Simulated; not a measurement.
# As2Co2Nd, r2SCAN +U: a self-consistent calculation at fixed positions

Program: an electronic-structure code (development build), plane waves with its own PAW datasets. The cell is a known structure type with other elements put in, then strained and with its atoms displaced. It was generated, and needn't be a real material.

## Input

Lengths are in Å, energies in eV and positions fractional. Keys for the starting density, mixing and convergence are left out.

```yaml
crystal:
  lattice:
    - [-0.017516, 4.336882, 0.01122]
    - [4.18634, -0.017516, 0.030033]
    - [2.043829, 2.144522, -5.700229]
  atoms:
    - { symbol: As, position: [0.378162, 0.389493, 0.263194] }
    - { symbol: As, position: [0.63292, 0.617289, 0.759448] }
    - { symbol: Co, position: [0.779739, 0.250487, 0.492281] }
    - { symbol: Co, position: [0.246352, 0.728938, 0.504259] }
    - { symbol: Nd, position: [0.004862, 0.9899, 0.994887] }
kpoints:
  mp_grid: { grid: [5, 5, 3], shift: [0.5, 0.0, 0.0] }
magnetization:
  spin_polarized: false
scf:
  occupations: { method: fermi_dirac, width: 0.0281 }
hamiltonian:
  pseudopotentials: { kind: paw }
  xc: r2scan
  hubbard:
    projectors: all-electron-ortho-atomic
    sites: [{ species: As, l: p, u_eff: 7.22 }]
basis:
  ecutwfc: 500
```

## Result

- Free energy: -27325.9616 eV per cell, -5465.1923 eV per atom (its zero depends on the PAW datasets)
- Energy extrapolated to zero smearing: -27325.9240 eV per cell
- Valence electrons: 78
- k-points at the start of the run: 38
- Spin: not polarised

Electrons near each atom are the smooth valence density's integral over a sphere (radii in Å: As 1.40, Co 1.39, Nd 1.40). The spheres may overlap, only waves up to 11 Å⁻¹ are summed, and the values aren't ionic charges.

| Atom | Electrons |
|---|---|
| As 1 | 14.26 |
| As 2 | 14.21 |
| Co 3 | 16.37 |
| Co 4 | 16.41 |
| Nd 5 | 11.35 |

Eigenvalues of the Hubbard occupation matrices (for one spin):

- As 1 4p: 0.56 0.72 0.72
- As 2 4p: 0.56 0.72 0.73

Long-wave Fourier components of the smooth valence density, as its integral over the cell times exp(-iG·r), in electrons:

| h k l | d, Å | Re | Im |
|---|---|---|---|
| 0 0 1 | 5.720 | -20.4 | 0.04 |
| 1 0 0 | 4.062 | -4.80 | 0.08 |
| 1 0 1 | 4.048 | -9.94 | 1.94 |
| 0 1 0 | 3.949 | -11.1 | 0.82 |
| 0 1 1 | 3.913 | -5.75 | 2.28 |
| 1 -1 0 | 3.024 | 1.72 | 2.83 |
| 1 1 1 | 2.999 | 1.47 | -1.98 |
| 1 0 -1 | 2.871 | 16.9 | 0.47 |
| 0 0 2 | 2.860 | 11.0 | 3.77 |
| 1 0 2 | 2.856 | 20.6 | -2.30 |
| 0 1 -1 | 2.839 | 21.6 | 0.98 |
| 0 1 2 | 2.799 | 20.7 | -1.64 |
| 1 -1 1 | 2.681 | 30.4 | -3.68 |
| 1 1 0 | 2.672 | 29.9 | -0.27 |

This state isn't known to be the ground state.
